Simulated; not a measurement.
# Li2S2Rb2, PBEsol: a self-consistent calculation at fixed positions

Program: an electronic-structure code (development build), plane waves with its own PAW datasets. The cell is strained, with displaced atoms. It was generated, and needn't be a real material.

## Input

Lengths are in Å, energies in eV and positions fractional. Keys for the starting density, mixing and convergence are left out.

```yaml
crystal:
  lattice:
    - [4.427153, 0.061504, 0.038875]
    - [0.061504, 4.449075, 0.028299]
    - [0.063752, 0.046407, 7.300152]
  atoms:
    - { symbol: Li, position: [0.004212, 0.010627, 0.00142] }
    - { symbol: Li, position: [0.496044, 0.497902, 0.008221] }
    - { symbol: S, position: [0.99415, 0.479714, 0.186337] }
    - { symbol: S, position: [0.495395, 0.014669, 0.809316] }
    - { symbol: Rb, position: [0.998016, 0.512777, 0.659772] }
    - { symbol: Rb, position: [0.501443, 0.006358, 0.340153] }
kpoints:
  mp_grid: { grid: [4, 4, 3], shift: [0.5, 0.5, 0.0] }
magnetization:
  spin_polarized: false
scf:
  occupations: { method: fermi_dirac }
  lower_state_search: "off"
hamiltonian:
  pseudopotentials: { kind: paw }
  xc: pbesol
basis:
  ecutwfc: 420
```

## Result

- Free energy: -8617.0153 eV per cell, -1436.1692 eV per atom (its zero depends on the PAW datasets)
- Energy extrapolated to zero smearing: -8617.0153 eV per cell
- Valence electrons: 36
- k-points at the start of the run: 24
- Spin: not polarised

Electrons near each atom are the smooth valence density's integral over a sphere (radii in Å: Li 1.40, S 1.32, Rb 1.40). The spheres may overlap, only waves up to 11 Å⁻¹ are summed, and the values aren't ionic charges.

| Atom | Electrons |
|---|---|
| Li 1 | 2.70 |
| Li 2 | 2.69 |
| S 3 | 5.29 |
| S 4 | 5.27 |
| Rb 5 | 7.48 |
| Rb 6 | 7.48 |

Long-wave Fourier components of the smooth valence density, as the integral over the cell of the density times exp(-iG·r), in electrons:

| h k l | d, Å | Re | Im |
|---|---|---|---|
| 0 0 1 | 7.299 | 1.23 | -0.09 |
| 0 1 0 | 4.447 | 0.03 | -0.91 |
| 1 0 0 | 4.425 | 0.00 | 0.05 |
| 0 1 1 | 3.819 | -0.77 | -2.56 |
| 1 0 1 | 3.813 | 0.31 | 1.95 |
| 0 1 -1 | 3.777 | 0.57 | 1.35 |
| 1 0 -1 | 3.756 | -0.12 | -2.27 |
| 0 0 2 | 3.649 | -5.56 | -0.39 |
| 1 1 0 | 3.181 | -11.1 | 0.11 |
| 1 -1 0 | 3.095 | -10.6 | -0.52 |
| 1 1 1 | 2.939 | 5.53 | -0.61 |
| 1 1 -1 | 2.894 | 6.68 | -0.30 |
| 1 -1 1 | 2.853 | 6.72 | 0.23 |
| 1 -1 -1 | 2.846 | 5.33 | 0.44 |

This state isn't known to be the ground state.
